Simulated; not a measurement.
# RbZn4Ge3, r2SCAN: a self-consistent calculation at fixed positions

Program: an electronic-structure code (development build), plane waves with its own PAW datasets. The cell is a known structure type with other elements put in, then strained and with its atoms displaced. It was generated, and needn't be a real material.

## Input

Lengths are in Å, energies in eV and positions fractional. Keys for the starting density, mixing and convergence are left out.

```yaml
crystal:
  lattice:
    - [2.146979, 3.736872, 0.004395]
    - [-2.14753, 3.73719, 0.013385]
    - [-0.023432, -2.464387, 11.23135]
  atoms:
    - { symbol: Rb, position: [0.500949, 0.496319, 0.498155] }
    - { symbol: Zn, position: [0.106266, 0.082158, 0.278532] }
    - { symbol: Zn, position: [0.909278, 0.914404, 0.723717] }
    - { symbol: Zn, position: [0.303967, 0.299542, 0.903492] }
    - { symbol: Zn, position: [0.705569, 0.707739, 0.099749] }
    - { symbol: Ge, position: [0.230448, 0.214577, 0.681392] }
    - { symbol: Ge, position: [0.767743, 0.776813, 0.323515] }
    - { symbol: Ge, position: [0.000155, 0.999834, 0.00062] }
kpoints:
  mp_grid: { grid: [5, 5, 2], shift: [0.5, 0.0, 0.0] }
magnetization:
  spin_polarized: false
scf:
  occupations: { method: gaussian, width: 0.0485 }
  lower_state_search: "off"
hamiltonian:
  pseudopotentials: { kind: paw }
  xc: r2scan
basis:
  ecutwfc: 500
```

## Result

- Free energy: -29487.8655 eV per cell, -3685.9832 eV per atom (its zero depends on the PAW datasets)
- Energy extrapolated to zero smearing: -29487.8635 eV per cell
- Valence electrons: 99
- k-points at the start of the run: 26
- Spin: not polarised

Electrons near each atom are the smooth valence density's integral over a sphere (radii in Å: Rb 1.40, Zn 1.40, Ge 1.40). The spheres may overlap, only waves up to 11 Å⁻¹ are summed, and the values aren't ionic charges.

| Atom | Electrons |
|---|---|
| Rb 1 | 7.57 |
| Zn 2 | 11.26 |
| Zn 3 | 11.26 |
| Zn 4 | 11.16 |
| Zn 5 | 11.14 |
| Ge 6 | 12.99 |
| Ge 7 | 12.99 |
| Ge 8 | 12.77 |

Long-wave Fourier components of the smooth valence density, as its integral over the cell times exp(-iG·r), in electrons:

| h k l | d, Å | Re | Im |
|---|---|---|---|
| 0 0 1 | 11.237 | 8.43 | -0.14 |
| 0 0 2 | 5.619 | -9.36 | 0.69 |
| 0 0 3 | 3.746 | 30.8 | -1.32 |
| 1 1 -1 | 3.712 | 17.2 | -0.05 |
| 0 1 0 | 3.704 | 20.5 | 0.30 |
| 1 0 0 | 3.700 | 17.5 | -0.54 |
| 1 1 0 | 3.652 | -12.2 | -0.06 |
| 1 0 -1 | 3.637 | -11.3 | -0.52 |
| 0 1 -1 | 3.631 | -13.0 | -0.47 |
| 0 1 1 | 3.414 | 26.0 | 0.10 |
| 1 1 -2 | 3.410 | 24.5 | 1.32 |
| 1 0 1 | 3.404 | 25.3 | 0.31 |
| 1 1 1 | 3.275 | -15.1 | 1.96 |
| 1 0 -2 | 3.261 | -14.8 | 1.47 |

This state isn't known to be the ground state.
